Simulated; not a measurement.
# AgLi2Sb, r2SCAN0: a self-consistent calculation at fixed positions

Program: an electronic-structure code (development build), plane waves with its own PAW datasets. The cell is a crystal's, with a point defect. It was generated, and needn't be a real material.

## Input

Lengths are in Å, energies in eV and positions fractional. Keys for the starting density, mixing and convergence are left out.

```yaml
crystal:
  lattice:
    - [-0.057238, 3.362574, 3.428763]
    - [3.293608, 0.086479, 3.285046]
    - [3.382322, 3.307572, -0.002236]
  atoms:
    - { symbol: Ag, position: [0.739144, 0.788237, 0.732694] }
    - { symbol: Li, position: [0.988741, 0.059076, 0.934481] }
    - { symbol: Sb, position: [0.227945, 0.248301, 0.266072] }
    - { symbol: Li, position: [0.359886, 0.595878, 0.544142] }
kpoints:
  mp_grid: { grid: [3, 3, 3], shift: [0, 0, 0] }
magnetization:
  spin_polarized: false
scf:
  occupations: { method: gaussian, width: 0.1827 }
hamiltonian:
  pseudopotentials: { kind: paw }
  xc: r2scan0
basis:
  ecutwfc: 500
```

## Result

The hybrid ran on the mesh above. Its free energy and density were then corrected to a 5×5×5 mesh, by adding the change that an r2SCAN run showed between the two meshes.

- Free energy: -14514.0723 eV per cell, -3628.5181 eV per atom (its zero depends on the PAW datasets)
- Valence electrons: 40
- k-points at the start of the run: 14
- Spin: not polarised

Electrons near each atom are the smooth valence density's integral over a sphere (radii in Å: Ag 1.40, Li 1.40, Sb 1.40). The spheres may overlap, only waves up to 11 Å⁻¹ are summed, and the values aren't ionic charges.

| Atom | Electrons |
|---|---|
| Ag 1 | 17.93 |
| Li 2 | 2.76 |
| Sb 3 | 13.22 |
| Li 4 | 2.91 |

Long-wave Fourier components of the smooth valence density, as the integral over the cell of the density times exp(-iG·r), in electrons:

| h k l | d, Å | Re | Im |
|---|---|---|---|
| 1 0 0 | 3.952 | 1.31 | 2.48 |
| 1 1 1 | 3.865 | -1.49 | -3.66 |
| 0 0 1 | 3.865 | -2.81 | 5.31 |
| 0 1 0 | 3.732 | 3.80 | 3.97 |
| 0 1 1 | 3.364 | -20.1 | 1.21 |
| 1 1 0 | 3.353 | -19.3 | 0.86 |
| 1 0 1 | 3.289 | -19.5 | -0.69 |
| 1 0 -1 | 2.429 | 19.8 | 2.23 |
| 2 1 1 | 2.400 | 20.1 | 2.92 |
| 1 1 2 | 2.365 | 20.2 | 0.46 |
| 1 -1 0 | 2.339 | 18.1 | 6.24 |
| 1 2 1 | 2.325 | 19.4 | -3.94 |
| 0 1 -1 | 2.300 | 18.8 | -4.29 |
| 2 1 0 | 2.067 | -1.76 | -4.74 |

This state isn't known to be the ground state.
